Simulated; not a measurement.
# Ni4Sm2, r2SCAN: a self-consistent calculation at fixed positions

Program: an electronic-structure code (development build), plane waves with its own PAW datasets. The cell matches entry 1539318 of the Crystallography Open Database, at 1.026 times its volume per atom.

## Input

Lengths are in Å, energies in eV and positions fractional. Keys for the starting density, mixing and convergence are left out.

```yaml
crystal:
  lattice:
    - [0.0, 3.64447903, 3.64447903]
    - [3.64447903, 0.0, 3.64447903]
    - [3.64447903, 3.64447903, 0.0]
  atoms:
    - { symbol: Ni, position: [0.625, 0.625, 0.625] }
    - { symbol: Ni, position: [0.125, 0.625, 0.625] }
    - { symbol: Ni, position: [0.625, 0.625, 0.125] }
    - { symbol: Ni, position: [0.625, 0.125, 0.625] }
    - { symbol: Sm, position: [0.0, 0.0, 0.0] }
    - { symbol: Sm, position: [0.25, 0.25, 0.25] }
kpoints:
  mp_grid: { grid: [4, 4, 4], shift: [0.0, 0.0, 0.0] }
magnetization:
  spin_polarized: true
scf:
  occupations: { method: fermi_dirac }
hamiltonian:
  pseudopotentials: { kind: paw }
  xc: r2scan
basis:
  ecutwfc: 500
```

## Result

- Free energy: -39898.9816 eV per cell, -6649.8303 eV per atom (its zero depends on the PAW datasets)
- Energy extrapolated to zero smearing: -39898.8585 eV per cell
- Valence electrons: 104
- k-points at the start of the run: 36 (the crystal's symmetry wasn't imposed)
- Spin: collinear
- Total spin moment of the cell: about 10.9 μB

Electrons near each atom are the smooth valence density's integral over a sphere (radii in Å: Ni 1.38, Sm 1.40). The spheres may overlap, only waves up to 11 Å⁻¹ are summed, and the values aren't ionic charges. The spin moments are the program's own, from other spheres that don't overlap.

| Atom | Electrons | Spin moment, μB |
|---|---|---|
| Ni 1 | 17.70 | -0.29 |
| Ni 2 | 17.70 | -0.29 |
| Ni 3 | 17.70 | -0.27 |
| Ni 4 | 17.70 | -0.27 |
| Sm 5 | 13.93 | 5.59 |
| Sm 6 | 13.93 | 5.59 |

Long-wave Fourier components of the smooth valence density, as its integral over the cell times exp(-iG·r), in electrons:

| h k l | d, Å | Re | Im |
|---|---|---|---|
| 0 0 1 | 4.208 | -10.6 | 10.6 |
| 0 1 0 | 4.208 | -10.6 | 10.6 |
| 1 0 0 | 4.208 | -10.6 | 10.6 |
| 1 1 1 | 4.208 | -10.6 | -10.6 |
| 0 1 -1 | 2.577 | 14.7 | 0.00 |
| 1 0 -1 | 2.577 | 14.7 | 0.00 |
| 1 2 1 | 2.577 | 14.7 | 0.00 |
| 1 -1 0 | 2.577 | 14.7 | 0.00 |
| 2 1 1 | 2.577 | 14.7 | 0.00 |
| 1 1 2 | 2.577 | 14.7 | 0.00 |
| 0 2 1 | 2.198 | 22.0 | 22.0 |
| 1 1 -1 | 2.198 | 21.9 | -21.9 |
| 1 2 0 | 2.198 | 21.9 | 21.9 |
| 1 -1 1 | 2.198 | 21.9 | -21.9 |

This state isn't known to be the ground state. An open f shell has many self-consistent states, and a run often ends in a higher one.
